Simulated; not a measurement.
# Er2Cu8P6, a composed functional: a self-consistent calculation at fixed positions

Program: an electronic-structure code (development build), plane waves with its own PAW datasets. The cell is a known structure type with other elements put in, at an estimated volume. It was generated, and needn't be a real material.

## Input

Lengths are in Å, energies in eV and positions fractional. Keys for the starting density, mixing and convergence are left out.

```yaml
crystal:
  lattice:
    - [5.718276, 0.0, 0.0]
    - [0.0, 5.718276, 0.0]
    - [0.0, 0.0, 7.264298]
  atoms:
    - { symbol: Er, position: [0.25, 0.25, 0.02013] }
    - { symbol: Er, position: [0.75, 0.75, 0.97987] }
    - { symbol: Cu, position: [0.48269, 0.01731, 0.67259] }
    - { symbol: Cu, position: [0.48269, 0.48269, 0.67259] }
    - { symbol: Cu, position: [0.01731, 0.48269, 0.67259] }
    - { symbol: Cu, position: [0.01731, 0.01731, 0.67259] }
    - { symbol: Cu, position: [0.98269, 0.98269, 0.32741] }
    - { symbol: Cu, position: [0.98269, 0.51731, 0.32741] }
    - { symbol: Cu, position: [0.51731, 0.51731, 0.32741] }
    - { symbol: Cu, position: [0.51731, 0.98269, 0.32741] }
    - { symbol: P, position: [0.75, 0.25, 0.8466] }
    - { symbol: P, position: [0.25, 0.75, 0.8466] }
    - { symbol: P, position: [0.25, 0.75, 0.1534] }
    - { symbol: P, position: [0.75, 0.25, 0.1534] }
    - { symbol: P, position: [0.25, 0.25, 0.4756] }
    - { symbol: P, position: [0.75, 0.75, 0.5244] }
kpoints:
  mp_grid: { grid: [3, 3, 3], shift: [0.5, 0.5, 0.0] }
magnetization:
  spin_polarized: false
scf:
  occupations: { method: gaussian, width: 0.1905 }
  lower_state_search: "off"
hamiltonian:
  pseudopotentials: { kind: paw }
  xc: { exchange: slater, correlation: lyp }
basis:
  ecutwfc: 420
```

## Result

- Free energy: -80017.0714 eV per cell, -5001.0670 eV per atom (its zero depends on the PAW datasets)
- Energy extrapolated to zero smearing: -80016.7058 eV per cell
- Valence electrons: 226
- k-points at the start of the run: 6
- Spin: not polarised

Electrons near each atom are the smooth valence density's integral over a sphere (radii in Å: Er 1.40, Cu 1.40, P 1.39). The spheres may overlap, only waves up to 11 Å⁻¹ are summed, and the values aren't ionic charges.

| Atom | Electrons |
|---|---|
| Er 1 | 20.07 |
| Er 2 | 20.07 |
| Cu 3 | 18.89 |
| Cu 4 | 18.89 |
| Cu 5 | 18.89 |
| Cu 6 | 18.89 |
| Cu 7 | 18.89 |
| Cu 8 | 18.89 |
| Cu 9 | 18.89 |
| Cu 10 | 18.89 |
| P 11 | 4.76 |
| P 12 | 4.76 |
| P 13 | 4.76 |
| P 14 | 4.76 |
| P 15 | 4.82 |
| P 16 | 4.82 |

Long-wave Fourier components of the smooth valence density, as its integral over the cell times exp(-iG·r), in electrons:

| h k l | d, Å | Re | Im |
|---|---|---|---|
| 0 0 1 | 7.264 | -26.2 | 0.00 |
| 0 1 1 | 4.493 | 7.33 | 0.00 |
| 0 1 -1 | 4.493 | -7.33 | 0.00 |
| 1 0 1 | 4.493 | 7.33 | 0.00 |
| 1 0 -1 | 4.493 | -7.33 | 0.00 |
| 1 1 0 | 4.043 | -30.0 | 0.00 |
| 1 -1 0 | 4.043 | 30.0 | 0.00 |
| 0 0 2 | 3.632 | -38.0 | 0.00 |
| 1 1 1 | 3.533 | -21.0 | 0.00 |
| 1 1 -1 | 3.533 | -21.0 | 0.00 |
| 1 -1 1 | 3.533 | 21.0 | 0.00 |
| 1 -1 -1 | 3.533 | 21.0 | 0.00 |
| 0 1 2 | 3.066 | -16.9 | 0.00 |
| 0 1 -2 | 3.066 | 16.9 | 0.00 |

This state isn't known to be the ground state.
